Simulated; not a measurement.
# Bi2Se4Al2, HSE06: a self-consistent calculation at fixed positions

Program: an electronic-structure code (development build), plane waves with its own PAW datasets. The cell is a known structure type with other elements put in, at an estimated volume. It was generated, and needn't be a real material.

## Input

Lengths are in Å, energies in eV and positions fractional. Keys for the starting density, mixing and convergence are left out.

```yaml
crystal:
  lattice:
    - [0.0, 0.0, 6.446152]
    - [4.143373, -4.143373, 3.223076]
    - [4.143373, 4.143373, -3.223076]
  atoms:
    - { symbol: Bi, position: [0.25, 0.0, 0.0] }
    - { symbol: Bi, position: [0.75, 0.0, 0.0] }
    - { symbol: Se, position: [0.6667, 0.5, 0.8334] }
    - { symbol: Se, position: [0.1667, 0.1666, 0.5] }
    - { symbol: Se, position: [0.3333, 0.5, 0.1666] }
    - { symbol: Se, position: [0.8333, 0.8334, 0.5] }
    - { symbol: Al, position: [0.75, 0.5, 0.5] }
    - { symbol: Al, position: [0.25, 0.5, 0.5] }
kpoints:
  mp_grid: { grid: [2, 2, 2], shift: [0, 0, 0] }
magnetization:
  spin_polarized: false
scf:
  occupations: { method: fermi_dirac }
hamiltonian:
  pseudopotentials: { kind: paw }
  xc: hse06
basis:
  ecutwfc: 420
```

## Result

The hybrid ran on the mesh above. Its free energy and density were then corrected to a 4×3×3 mesh, by adding the change that a PBE run showed between the two meshes.

- Free energy: -47760.9947 eV per cell, -5970.1243 eV per atom (its zero depends on the PAW datasets)
- Valence electrons: 100
- k-points at the start of the run: 4
- Spin: not polarised

Electrons near each atom are the smooth valence density's integral over a sphere (radii in Å: Bi 1.40, Se 1.40, Al 1.40). The spheres may overlap, only waves up to 11 Å⁻¹ are summed, and the values aren't ionic charges.

| Atom | Electrons |
|---|---|
| Bi 1 | 12.59 |
| Bi 2 | 12.59 |
| Se 3 | 14.99 |
| Se 4 | 14.99 |
| Se 5 | 14.99 |
| Se 6 | 14.99 |
| Al 7 | 1.98 |
| Al 8 | 1.98 |

Long-wave Fourier components of the smooth valence density, as its integral over the cell times exp(-iG·r), in electrons:

| h k l | d, Å | Re | Im |
|---|---|---|---|
| 0 0 1 | 5.860 | 6.67 | 0.00 |
| 0 1 0 | 5.860 | 6.67 | 0.00 |
| 0 1 1 | 4.143 | -2.74 | 0.00 |
| 0 1 -1 | 4.143 | -2.74 | 0.00 |
| 2 1 -1 | 3.223 | 28.0 | 0.00 |
| 1 0 1 | 3.213 | -34.1 | 0.00 |
| 1 0 -2 | 3.213 | 34.1 | 0.00 |
| 1 1 1 | 3.213 | 34.1 | 0.00 |
| 1 1 -2 | 3.213 | -34.1 | 0.00 |
| 1 2 0 | 3.213 | -34.1 | 0.00 |
| 1 2 -1 | 3.213 | 34.1 | 0.00 |
| 1 -1 0 | 3.213 | 34.1 | 0.00 |
| 1 -1 -1 | 3.213 | -34.1 | 0.00 |
| 0 0 2 | 2.930 | 26.7 | 0.00 |

This state isn't known to be the ground state.
